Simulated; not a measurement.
# CH4, r2SCAN: a self-consistent calculation at fixed positions

Program: an electronic-structure code (development build), plane waves with its own PAW datasets. The system is an isolated atom, molecule or cluster in a periodic box.

## Input

Lengths are in Å, energies in eV and positions fractional. Keys for the starting density, mixing and convergence are left out.

```yaml
crystal:
  lattice:
    - [12.300113, 0.0, 0.0]
    - [0.0, 12.318757, 0.0]
    - [0.0, 0.0, 12.37333]
  atoms:
    - { symbol: C, position: [0.490047573, 0.506001889, 0.504222812] }
    - { symbol: H, position: [0.433630795, 0.432974507, 0.534084827] }
    - { symbol: H, position: [0.566369205, 0.490329422, 0.521374965] }
    - { symbol: H, position: [0.45668533, 0.567025493, 0.568935152] }
    - { symbol: H, position: [0.45716526, 0.530999739, 0.431064848] }
kpoints:
  mp_grid: { grid: [1, 1, 1], shift: [0.0, 0.0, 0.0] }
magnetization:
  spin_polarized: false
scf:
  occupations: { method: gaussian, width: 0.034 }
  lower_state_search: "off"
hamiltonian:
  pseudopotentials: { kind: paw }
  xc: r2scan
basis:
  ecutwfc: 500
```

## Result

- Free energy: -315.9619 eV per cell, -63.1924 eV per atom (its zero depends on the PAW datasets)
- Energy extrapolated to zero smearing: -315.9619 eV per cell
- Valence electrons: 8
- k-points at the start of the run: 1
- Spin: not polarised

Electrons near each atom are the smooth valence density's integral over a sphere (radii in Å: C 1.06, H 0.66). The spheres may overlap, only waves up to 11 Å⁻¹ are summed, and the values aren't ionic charges.

| Atom | Electrons |
|---|---|
| C 1 | 4.59 |
| H 2 | 0.76 |
| H 3 | 1.02 |
| H 4 | 0.79 |
| H 5 | 0.94 |

Long-wave Fourier components of the smooth valence density, as its integral over the cell times exp(-iG·r), in electrons:

| h k l | d, Å | Re | Im |
|---|---|---|---|
| 0 0 1 | 12.373 | -7.57 | 0.43 |
| 0 1 0 | 12.319 | -7.58 | 0.27 |
| 1 0 0 | 12.300 | -7.54 | -0.76 |
| 0 1 1 | 8.730 | 7.16 | -0.61 |
| 0 1 -1 | 8.730 | 7.18 | 0.15 |
| 1 0 1 | 8.723 | 7.19 | 0.29 |
| 1 0 -1 | 8.723 | 7.09 | 1.09 |
| 1 1 0 | 8.704 | 7.16 | 0.40 |
| 1 -1 0 | 8.704 | 7.13 | 0.96 |
| 1 1 1 | 7.119 | -6.80 | -0.04 |
| 1 1 -1 | 7.119 | -6.76 | -0.73 |
| 1 -1 1 | 7.119 | -6.80 | -0.50 |
| 1 -1 -1 | 7.119 | -6.71 | -1.21 |
| 0 0 2 | 6.187 | 6.42 | -0.78 |

This state isn't known to be the ground state.
